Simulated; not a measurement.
# SrAs4Rh6, r2SCAN: a self-consistent calculation at fixed positions

Program: an electronic-structure code (development build), plane waves with its own PAW datasets. The cell matches entry 1522256 of the Crystallography Open Database, at 0.975 times its volume per atom.

## Input

Lengths are in Å, energies in eV and positions fractional. Keys for the starting density, mixing and convergence are left out.

```yaml
crystal:
  lattice:
    - [7.152049, 0.0, 0.0]
    - [-3.576024, 6.193859, 0.0]
    - [0.0, 0.0, 3.79017]
  atoms:
    - { symbol: Sr, position: [0.0, 0.0, 0.0] }
    - { symbol: As, position: [0.8095, 0.1905, 0.5] }
    - { symbol: As, position: [0.381, 0.1905, 0.5] }
    - { symbol: As, position: [0.8095, 0.619, 0.5] }
    - { symbol: Rh, position: [0.5347, 0.4653, 0.0] }
    - { symbol: Rh, position: [0.9306, 0.4653, 0.0] }
    - { symbol: Rh, position: [0.5347, 0.0694, 0.0] }
    - { symbol: As, position: [0.3333, 0.6667, 0.0] }
    - { symbol: Rh, position: [0.2022, 0.7978, 0.5] }
    - { symbol: Rh, position: [0.5956, 0.7978, 0.5] }
    - { symbol: Rh, position: [0.2022, 0.4044, 0.5] }
kpoints:
  mp_grid: { grid: [3, 3, 5], shift: [0.0, 0.0, 0.0] }
magnetization:
  spin_polarized: false
scf:
  occupations: { method: fermi_dirac, width: 0.1119 }
  lower_state_search: "off"
hamiltonian:
  pseudopotentials: { kind: paw }
  xc: r2scan
basis:
  ecutwfc: 500
```

## Result

- Free energy: -61512.5153 eV per cell, -5592.0468 eV per atom (its zero depends on the PAW datasets)
- Energy extrapolated to zero smearing: -61512.4106 eV per cell
- Valence electrons: 172
- k-points at the start of the run: 12
- Spin: not polarised

Electrons near each atom are the smooth valence density's integral over a sphere (radii in Å: Sr 1.40, As 1.40, Rh 1.40). The spheres may overlap, only waves up to 11 Å⁻¹ are summed, and the values aren't ionic charges.

| Atom | Electrons |
|---|---|
| Sr 1 | 8.24 |
| As 2 | 14.52 |
| As 3 | 14.52 |
| As 4 | 14.52 |
| Rh 5 | 16.49 |
| Rh 6 | 16.50 |
| Rh 7 | 16.50 |
| As 8 | 14.77 |
| Rh 9 | 16.58 |
| Rh 10 | 16.58 |
| Rh 11 | 16.58 |

Long-wave Fourier components of the smooth valence density, as its integral over the cell times exp(-iG·r), in electrons:

| h k l | d, Å | Re | Im |
|---|---|---|---|
| 1 0 0 | 6.194 | -18.0 | -3.17 |
| 0 1 0 | 6.194 | -18.0 | 3.17 |
| 1 -1 0 | 6.194 | -18.0 | 3.17 |
| 0 0 1 | 3.790 | -17.0 | 0.00 |
| 1 1 0 | 3.576 | -6.35 | 0.00 |
| 1 -2 0 | 3.576 | -6.35 | 0.01 |
| 2 -1 0 | 3.576 | -6.35 | 0.01 |
| 0 1 1 | 3.233 | -9.52 | -3.56 |
| 0 1 -1 | 3.233 | -9.52 | -3.56 |
| 1 0 1 | 3.233 | -9.52 | 3.56 |
| 1 0 -1 | 3.233 | -9.52 | 3.56 |
| 1 -1 1 | 3.233 | -9.53 | -3.56 |
| 1 -1 -1 | 3.233 | -9.53 | -3.56 |
| 2 0 0 | 3.097 | -1.76 | 9.30 |

This state isn't known to be the ground state.
